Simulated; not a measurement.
# W2O4, r2SCAN +U: a self-consistent calculation at fixed positions

Program: an electronic-structure code (development build), plane waves with its own PAW datasets. The cell is a known structure type with other elements put in, at an estimated volume. It was generated, and needn't be a real material.

## Input

Lengths are in Å, energies in eV and positions fractional. Keys for the starting density, mixing and convergence are left out.

```yaml
crystal:
  lattice:
    - [4.71789154, 0.0, 0.0]
    - [0.0, 4.71789154, 0.0]
    - [0.0, 0.0, 3.10131391]
  atoms:
    - { symbol: W, position: [0.0, 0.0, 0.0], spin: 2.0 }
    - { symbol: W, position: [0.5, 0.5, 0.5], spin: 2.0 }
    - { symbol: O, position: [0.304, 0.304, 0.0] }
    - { symbol: O, position: [0.696, 0.696, 0.0] }
    - { symbol: O, position: [0.804, 0.196, 0.5] }
    - { symbol: O, position: [0.196, 0.804, 0.5] }
kpoints:
  mp_grid: { grid: [4, 4, 6], shift: [0.5, 0.5, 0.5] }
magnetization:
  spin_polarized: true
scf:
  occupations: { method: fermi_dirac }
hamiltonian:
  pseudopotentials: { kind: paw }
  xc: r2scan
  hubbard:
    projectors: all-electron-ortho-atomic
    sites: [{ species: W, l: d, u_eff: 3.73 }]
basis:
  ecutwfc: 500
```

## Result

- Free energy: -23063.4498 eV per cell, -3843.9083 eV per atom (its zero depends on the PAW datasets)
- Energy extrapolated to zero smearing: -23063.4467 eV per cell
- Valence electrons: 52
- k-points at the start of the run: 9
- Spin: collinear
- Total spin moment of the cell: about 4.0 μB

Electrons near each atom are the smooth valence density's integral over a sphere (radii in Å: W 1.40, O 0.95). The spheres may overlap, only waves up to 11 Å⁻¹ are summed, and the values aren't ionic charges. The spin moments are the program's own, from other spheres that don't overlap.

| Atom | Electrons | Spin moment, μB |
|---|---|---|
| W 1 | 12.78 | 1.04 |
| W 2 | 12.78 | 1.04 |
| O 3 | 5.88 | 0.01 |
| O 4 | 5.88 | 0.01 |
| O 5 | 5.88 | 0.01 |
| O 6 | 5.88 | 0.01 |

Long-wave Fourier components of the smooth valence density, as its integral over the cell times exp(-iG·r), in electrons:

| h k l | d, Å | Re | Im |
|---|---|---|---|
| 1 1 0 | 3.336 | 18.1 | 0.00 |
| 1 -1 0 | 3.336 | 18.1 | 0.00 |
| 0 1 1 | 2.591 | 6.63 | 0.00 |
| 0 1 -1 | 2.591 | 6.63 | 0.00 |
| 1 0 1 | 2.591 | 6.63 | 0.00 |
| 1 0 -1 | 2.591 | 6.63 | 0.00 |
| 0 2 0 | 2.359 | -0.83 | 0.00 |
| 2 0 0 | 2.359 | -0.83 | 0.00 |
| 1 1 1 | 2.271 | -12.7 | 0.00 |
| 1 1 -1 | 2.271 | -12.7 | 0.00 |
| 1 -1 1 | 2.271 | 12.7 | 0.00 |
| 1 -1 -1 | 2.271 | 12.7 | 0.00 |
| 1 2 0 | 2.110 | 7.78 | 0.00 |
| 1 -2 0 | 2.110 | -7.78 | 0.00 |

This state isn't known to be the ground state.
